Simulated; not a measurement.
# RbNbO3, PBE0: a self-consistent calculation at fixed positions

Program: an electronic-structure code (development build), plane waves with its own PAW datasets. The cell is strained, with displaced atoms. It was generated, and needn't be a real material.

## Input

Lengths are in Å, energies in eV and positions fractional. Keys for the starting density, mixing and convergence are left out.

```yaml
crystal:
  lattice:
    - [-3.959497, 0.001048, -0.000842]
    - [0.001383, -2.891883, 2.910991]
    - [-0.000146, 2.890415, 2.909533]
  atoms:
    - { symbol: Rb, position: [0.98781, 0.999065, 0.994879] }
    - { symbol: Nb, position: [0.499511, 0.524755, 0.530437] }
    - { symbol: O, position: [0.999058, 0.462983, 0.459821] }
    - { symbol: O, position: [0.510318, 0.958857, 0.484708] }
    - { symbol: O, position: [0.487142, 0.504831, 0.958979] }
kpoints:
  mp_grid: { grid: [3, 3, 3], shift: [0, 0, 0] }
magnetization:
  spin_polarized: false
scf:
  occupations: { method: methfessel_paxton, width: 0.1986 }
hamiltonian:
  pseudopotentials: { kind: paw }
  xc: pbe0
basis:
  ecutwfc: 420
```

## Result

The hybrid ran on the mesh above. Its free energy and density were then corrected to a 5×5×5 mesh, by adding the change that a PBE run showed between the two meshes.

- Free energy: -9530.2362 eV per cell, -1906.0472 eV per atom (its zero depends on the PAW datasets)
- Valence electrons: 40
- k-points at the start of the run: 14
- Spin: not polarised

Electrons near each atom are the smooth valence density's integral over a sphere (radii in Å: Rb 1.40, Nb 1.40, O 0.95). The spheres may overlap, only waves up to 11 Å⁻¹ are summed, and the values aren't ionic charges.

| Atom | Electrons |
|---|---|
| Rb 1 | 7.58 |
| Nb 2 | 12.36 |
| O 3 | 5.79 |
| O 4 | 5.83 |
| O 5 | 5.86 |

Long-wave Fourier components of the smooth valence density, as the integral over the cell of the density times exp(-iG·r), in electrons:

| h k l | d, Å | Re | Im |
|---|---|---|---|
| 0 1 0 | 4.103 | -8.01 | 1.71 |
| 0 0 1 | 4.101 | -7.93 | 1.38 |
| 1 0 0 | 3.959 | -7.87 | 0.35 |
| 0 1 1 | 2.910 | 5.45 | -2.59 |
| 0 1 -1 | 2.891 | 6.11 | 0.57 |
| 1 -1 0 | 2.850 | 5.94 | 4.20 |
| 1 0 1 | 2.849 | 5.97 | -3.25 |
| 1 0 -1 | 2.848 | 5.73 | 2.58 |
| 1 1 0 | 2.848 | 5.81 | -2.36 |
| 1 -1 -1 | 2.345 | 8.53 | -5.42 |
| 1 1 1 | 2.345 | 8.51 | 5.99 |
| 1 -1 1 | 2.336 | 8.61 | 1.04 |
| 1 1 -1 | 2.334 | 8.88 | -0.51 |
| 0 2 0 | 2.052 | 14.4 | 1.69 |

This state isn't known to be the ground state.
